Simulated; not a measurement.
# I7BrPt2, r2SCAN: a self-consistent calculation at fixed positions

Program: an electronic-structure code (development build), plane waves with its own PAW datasets. The cell is a crystal's, with a point defect. It was generated, and needn't be a real material.

## Input

Lengths are in Å, energies in eV and positions fractional. Keys for the starting density, mixing and convergence are left out.

```yaml
crystal:
  lattice:
    - [0.075803, 7.14401, 6.838241]
    - [3.564493, -3.665009, 3.550026]
    - [3.577658, 3.709493, -3.518707]
  atoms:
    - { symbol: I, position: [0.259013, 0.274071, 0.234288] }
    - { symbol: I, position: [0.742801, 0.72926, 0.732784] }
    - { symbol: I, position: [0.282905, 0.712494, 0.682113] }
    - { symbol: I, position: [0.770314, 0.270554, 0.263667] }
    - { symbol: I, position: [0.99576, 0.006503, 0.586266] }
    - { symbol: I, position: [0.486753, 0.45119, 0.005632] }
    - { symbol: I, position: [0.004439, 0.557528, 0.96485] }
    - { symbol: Br, position: [0.468855, 0.987388, 0.503683] }
    - { symbol: Pt, position: [0.998956, 0.037167, 0.992316] }
    - { symbol: Pt, position: [0.484424, 0.519875, 0.51494] }
kpoints:
  mp_grid: { grid: [2, 3, 3], shift: [0.0, 0.5, 0.0] }
magnetization:
  spin_polarized: false
scf:
  occupations: { method: fermi_dirac }
  lower_state_search: "off"
hamiltonian:
  pseudopotentials: { kind: paw }
  xc: r2scan
basis:
  ecutwfc: 500
```

## Result

- Free energy: -80557.8707 eV per cell, -8055.7871 eV per atom (its zero depends on the PAW datasets)
- Energy extrapolated to zero smearing: -80557.7063 eV per cell
- Valence electrons: 162
- k-points at the start of the run: 10
- Spin: not polarised

Electrons near each atom are the smooth valence density's integral over a sphere (radii in Å: I 1.40, Br 1.40, Pt 1.40). The spheres may overlap, only waves up to 11 Å⁻¹ are summed, and the values aren't ionic charges.

| Atom | Electrons |
|---|---|
| I 1 | 14.96 |
| I 2 | 14.95 |
| I 3 | 15.13 |
| I 4 | 14.97 |
| I 5 | 15.08 |
| I 6 | 14.95 |
| I 7 | 14.97 |
| Br 8 | 5.95 |
| Pt 9 | 16.81 |
| Pt 10 | 16.88 |

Long-wave Fourier components of the smooth valence density, as its integral over the cell times exp(-iG·r), in electrons:

| h k l | d, Å | Re | Im |
|---|---|---|---|
| 1 0 0 | 9.879 | 6.95 | -3.87 |
| 0 0 1 | 5.857 | 3.41 | 11.2 |
| 0 1 0 | 5.846 | -16.9 | -1.28 |
| 1 0 1 | 5.122 | 22.0 | 7.98 |
| 0 1 -1 | 5.103 | 41.7 | -15.1 |
| 1 -1 0 | 5.058 | 38.9 | 5.61 |
| 1 1 0 | 5.004 | 37.8 | 2.47 |
| 1 0 -1 | 4.958 | 24.7 | -3.40 |
| 2 0 0 | 4.940 | 21.6 | 16.4 |
| 1 -1 1 | 4.615 | -2.78 | -1.31 |
| 1 1 -1 | 4.456 | -13.6 | 4.31 |
| 2 0 1 | 3.847 | 16.2 | 6.88 |
| 2 -1 0 | 3.796 | -0.66 | -3.00 |
| 2 1 0 | 3.750 | 1.78 | -3.16 |

This state isn't known to be the ground state.
